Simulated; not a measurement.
# In2N2O6, PBE: a self-consistent calculation at fixed positions

Program: an electronic-structure code (development build), plane waves with its own PAW datasets. The cell is disordered. It was generated, and needn't be a real material.

## Input

Lengths are in Å, energies in eV and positions fractional. Keys for the starting density, mixing and convergence are left out.

```yaml
crystal:
  lattice:
    - [4.90881, 0.354517, 0.939348]
    - [0.381198, 5.334345, -0.060794]
    - [0.14452, 0.461641, 4.389996]
  atoms:
    - { symbol: In, position: [0.194675, 0.883886, 0.919028] }
    - { symbol: In, position: [0.496937, 0.421171, 0.550407] }
    - { symbol: "N", position: [0.846556, 0.790851, 0.441368] }
    - { symbol: "N", position: [0.802476, 0.587525, 0.857423] }
    - { symbol: O, position: [0.708046, 0.961925, 0.838785] }
    - { symbol: O, position: [0.435006, 0.203268, 0.095784] }
    - { symbol: O, position: [0.468656, 0.898337, 0.369239] }
    - { symbol: O, position: [0.817114, 0.236656, 0.066647] }
    - { symbol: O, position: [0.112148, 0.435316, 0.05526] }
    - { symbol: O, position: [0.020312, 0.265058, 0.609037] }
kpoints:
  mp_grid: { grid: [4, 4, 4], shift: [0.5, 0.5, 0.5] }
magnetization:
  spin_polarized: false
scf:
  occupations: { method: fermi_dirac }
  lower_state_search: "off"
hamiltonian:
  pseudopotentials: { kind: paw }
  xc: pbe
basis:
  ecutwfc: 420
```

## Result

- Free energy: -15340.2367 eV per cell, -1534.0237 eV per atom (its zero depends on the PAW datasets)
- Energy extrapolated to zero smearing: -15340.1406 eV per cell
- Valence electrons: 72
- k-points at the start of the run: 32
- Spin: not polarised

Electrons near each atom are the smooth valence density's integral over a sphere (radii in Å: In 1.40, N 1.02, O 0.95). The spheres may overlap, only waves up to 11 Å⁻¹ are summed, and the values aren't ionic charges.

| Atom | Electrons |
|---|---|
| In 1 | 11.12 |
| In 2 | 11.10 |
| N 3 | 4.23 |
| N 4 | 4.26 |
| O 5 | 5.34 |
| O 6 | 5.37 |
| O 7 | 5.33 |
| O 8 | 5.32 |
| O 9 | 5.32 |
| O 10 | 5.32 |

Long-wave Fourier components of the smooth valence density, as its integral over the cell times exp(-iG·r), in electrons:

| h k l | d, Å | Re | Im |
|---|---|---|---|
| 0 1 0 | 5.285 | 2.15 | -5.17 |
| 1 0 0 | 4.846 | -2.80 | 0.40 |
| 0 0 1 | 4.293 | 6.82 | 6.39 |
| 1 1 0 | 3.807 | 0.24 | -0.03 |
| 1 0 1 | 3.625 | 7.71 | 0.23 |
| 0 1 1 | 3.446 | 4.61 | -1.26 |
| 1 -1 0 | 3.375 | -1.39 | -2.79 |
| 0 1 -1 | 3.229 | 9.36 | -0.20 |
| 1 1 1 | 3.216 | 1.12 | 5.35 |
| 1 0 -1 | 2.916 | 10.3 | -7.88 |
| 1 -1 1 | 2.804 | -11.6 | 0.87 |
| 0 2 0 | 2.643 | -0.36 | 17.4 |
| 1 1 -1 | 2.583 | -2.37 | -4.18 |
| 1 -1 -1 | 2.524 | -12.1 | -7.86 |

This state isn't known to be the ground state.
